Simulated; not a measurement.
# Nb3Mn3Tl3, a composed functional: a self-consistent calculation at fixed positions

Program: an electronic-structure code (development build), plane waves with its own PAW datasets. The cell is a known structure type with other elements put in, at an estimated volume. It was generated, and needn't be a real material.

## Input

Lengths are in Å, energies in eV and positions fractional. Keys for the starting density, mixing and convergence are left out.

```yaml
crystal:
  lattice:
    - [7.067573, 0.0, 0.0]
    - [-3.533787, 6.120699, 0.0]
    - [0.0, 0.0, 3.913823]
  atoms:
    - { symbol: Nb, position: [0.589, 0.0, 0.5] }
    - { symbol: Nb, position: [0.411, 0.411, 0.5] }
    - { symbol: Nb, position: [0.0, 0.589, 0.5] }
    - { symbol: Mn, position: [0.242, 0.0, 0.0] }
    - { symbol: Mn, position: [0.758, 0.758, 0.0] }
    - { symbol: Mn, position: [0.0, 0.242, 0.0] }
    - { symbol: Tl, position: [0.3333, 0.6667, 0.0] }
    - { symbol: Tl, position: [0.6667, 0.3333, 0.0] }
    - { symbol: Tl, position: [0.0, 0.0, 0.5] }
kpoints:
  mp_grid: { grid: [2, 2, 3], shift: [0, 0, 0] }
magnetization:
  spin_polarized: false
scf:
  occupations: { method: methfessel_paxton, width: 0.1544 }
hamiltonian:
  pseudopotentials: { kind: paw }
  xc:
    exchange: pbe
    correlation: pbe
    exx: { coeff: 0.318, omega: 0.112 }
basis:
  ecutwfc: 420
```

## Result

The hybrid ran on the mesh above. Its free energy and density were then corrected to a 3×3×5 mesh, by adding the change that a PBE run showed between the two meshes.

- Free energy: -59690.1094 eV per cell, -6632.2344 eV per atom (its zero depends on the PAW datasets)
- Valence electrons: 123
- k-points at the start of the run: 6
- Spin: not polarised

Electrons near each atom are the smooth valence density's integral over a sphere (radii in Å: Nb 1.40, Mn 1.40, Tl 1.40). The spheres may overlap, only waves up to 11 Å⁻¹ are summed, and the values aren't ionic charges.

| Atom | Electrons |
|---|---|
| Nb 1 | 10.96 |
| Nb 2 | 10.95 |
| Nb 3 | 10.96 |
| Mn 4 | 14.37 |
| Mn 5 | 14.36 |
| Mn 6 | 14.37 |
| Tl 7 | 11.70 |
| Tl 8 | 11.70 |
| Tl 9 | 11.82 |

Long-wave Fourier components of the smooth valence density, as its integral over the cell times exp(-iG·r), in electrons:

| h k l | d, Å | Re | Im |
|---|---|---|---|
| 0 1 0 | 6.121 | 7.43 | 0.00 |
| 1 0 0 | 6.121 | 7.43 | 0.00 |
| 1 -1 0 | 6.121 | 7.39 | 0.00 |
| 0 0 1 | 3.914 | 19.0 | 0.00 |
| 1 1 0 | 3.534 | 4.21 | -6.19 |
| 1 -2 0 | 3.534 | 4.23 | -6.18 |
| 2 -1 0 | 3.534 | 4.23 | 6.18 |
| 0 1 1 | 3.297 | 1.99 | -0.01 |
| 0 1 -1 | 3.297 | 1.99 | -0.01 |
| 1 0 1 | 3.297 | 1.99 | -0.01 |
| 1 0 -1 | 3.297 | 1.99 | -0.01 |
| 1 -1 1 | 3.297 | 1.97 | 0.00 |
| 1 -1 -1 | 3.297 | 1.97 | 0.00 |
| 0 2 0 | 3.060 | 2.30 | 0.00 |

This state isn't known to be the ground state.
